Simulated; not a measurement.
# CdCrF6, r2SCAN: a self-consistent calculation at fixed positions

Program: an electronic-structure code (development build), plane waves with its own PAW datasets. The cell is strained, with displaced atoms. It was generated, and needn't be a real material.

## Input

Lengths are in Å, energies in eV and positions fractional. Keys for the starting density, mixing and convergence are left out.

```yaml
crystal:
  lattice:
    - [2.523525, 4.365057, 0.033246]
    - [-2.62208, 4.421957, 0.01659]
    - [0.048055, -2.902741, 4.654564]
  atoms:
    - { symbol: Cd, position: [0.500273, 0.50337, 0.505599] }
    - { symbol: Cr, position: [0.002824, 0.998126, 0.005502] }
    - { symbol: F, position: [0.218064, 0.630887, 0.77239] }
    - { symbol: F, position: [0.928301, 0.217088, 0.773845] }
    - { symbol: F, position: [0.632336, 0.918886, 0.770472] }
    - { symbol: F, position: [0.797471, 0.360126, 0.234146] }
    - { symbol: F, position: [0.071833, 0.776718, 0.222652] }
    - { symbol: F, position: [0.367116, 0.077403, 0.231165] }
kpoints:
  mp_grid: { grid: [4, 4, 4], shift: [0.0, 0.5, 0.0] }
magnetization:
  spin_polarized: false
scf:
  occupations: { method: fermi_dirac }
  lower_state_search: "off"
hamiltonian:
  pseudopotentials: { kind: paw }
  xc: r2scan
basis:
  ecutwfc: 500
```

## Result

- Free energy: -16511.7860 eV per cell, -2063.9733 eV per atom (its zero depends on the PAW datasets)
- Energy extrapolated to zero smearing: -16511.6050 eV per cell
- Valence electrons: 76
- k-points at the start of the run: 32
- Spin: not polarised

Electrons near each atom are the smooth valence density's integral over a sphere (radii in Å: Cd 1.40, Cr 1.40, F 0.96). The spheres may overlap, only waves up to 11 Å⁻¹ are summed, and the values aren't ionic charges.

| Atom | Electrons |
|---|---|
| Cd 1 | 18.58 |
| Cr 2 | 15.09 |
| F 3 | 6.75 |
| F 4 | 6.73 |
| F 5 | 6.74 |
| F 6 | 6.75 |
| F 7 | 6.74 |
| F 8 | 6.74 |

Long-wave Fourier components of the smooth valence density, as its integral over the cell times exp(-iG·r), in electrons:

| h k l | d, Å | Re | Im |
|---|---|---|---|
| 0 0 1 | 4.671 | -0.07 | 0.21 |
| 0 1 0 | 4.270 | -0.02 | 0.40 |
| 1 0 0 | 4.209 | 0.83 | -0.33 |
| 1 1 -1 | 4.178 | -0.12 | 0.08 |
| 0 1 -1 | 3.776 | 29.1 | 1.10 |
| 1 1 0 | 3.741 | 27.9 | -0.56 |
| 1 0 -1 | 3.705 | 28.7 | 0.96 |
| 0 1 1 | 2.760 | 19.3 | -0.69 |
| 1 0 1 | 2.755 | 20.1 | -1.64 |
| 1 1 -2 | 2.724 | 19.2 | 1.33 |
| 1 -1 0 | 2.572 | 6.45 | 0.77 |
| 1 2 -1 | 2.570 | 6.78 | -0.15 |
| 2 1 -1 | 2.521 | 6.11 | 0.12 |
| 0 1 -2 | 2.376 | -7.43 | 0.47 |

This state isn't known to be the ground state.
